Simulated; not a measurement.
# BSc2Br2, r2SCAN: a self-consistent calculation at fixed positions

Program: an electronic-structure code (development build), plane waves with its own PAW datasets. The cell is a known structure type with other elements put in, then strained and with its atoms displaced. It was generated, and needn't be a real material.

## Input

Lengths are in Å, energies in eV and positions fractional. Keys for the starting density, mixing and convergence are left out.

```yaml
crystal:
  lattice:
    - [0.034875, 4.111258, 0.000121]
    - [4.202603, 0.034875, -0.018355]
    - [2.148193, 2.072873, -6.596278]
  atoms:
    - { symbol: B, position: [0.027371, 0.041238, 0.992906] }
    - { symbol: Sc, position: [0.355292, 0.318139, 0.279833] }
    - { symbol: Sc, position: [0.623145, 0.704657, 0.659285] }
    - { symbol: Br, position: [0.165531, 0.136579, 0.718515] }
    - { symbol: Br, position: [0.844312, 0.852489, 0.283852] }
kpoints:
  mp_grid: { grid: [5, 5, 3], shift: [0.5, 0.0, 0.5] }
magnetization:
  spin_polarized: false
scf:
  occupations: { method: fermi_dirac }
  lower_state_search: "off"
hamiltonian:
  pseudopotentials: { kind: paw }
  xc: r2scan
basis:
  ecutwfc: 500
```

## Result

- Free energy: -10018.7155 eV per cell, -2003.7431 eV per atom (its zero depends on the PAW datasets)
- Energy extrapolated to zero smearing: -10018.6343 eV per cell
- Valence electrons: 39
- k-points at the start of the run: 38
- Spin: not polarised

Electrons near each atom are the smooth valence density's integral over a sphere (radii in Å: B 1.15, Sc 1.40, Br 1.40). The spheres may overlap, only waves up to 11 Å⁻¹ are summed, and the values aren't ionic charges.

| Atom | Electrons |
|---|---|
| B 1 | 2.95 |
| Sc 2 | 9.37 |
| Sc 3 | 9.54 |
| Br 4 | 6.47 |
| Br 5 | 6.45 |

Long-wave Fourier components of the smooth valence density, as its integral over the cell times exp(-iG·r), in electrons:

| h k l | d, Å | Re | Im |
|---|---|---|---|
| 0 0 1 | 6.587 | -6.62 | -1.21 |
| 0 1 1 | 4.014 | -4.34 | -1.74 |
| 0 1 0 | 3.993 | 1.76 | 0.03 |
| 1 0 0 | 3.924 | -4.04 | -1.19 |
| 1 0 1 | 3.924 | 1.22 | -2.28 |
| 0 0 2 | 3.293 | -12.9 | -3.41 |
| 0 1 2 | 3.050 | 7.16 | 3.14 |
| 0 1 -1 | 3.023 | 8.42 | -4.03 |
| 1 0 -1 | 3.001 | 7.79 | -1.65 |
| 1 0 2 | 3.001 | 7.95 | 5.60 |
| 1 1 1 | 2.963 | 18.8 | 1.84 |
| 1 -1 0 | 2.914 | 17.7 | 1.37 |
| 1 1 2 | 2.709 | -2.33 | -1.48 |
| 1 1 0 | 2.696 | -5.95 | -0.49 |

This state isn't known to be the ground state.
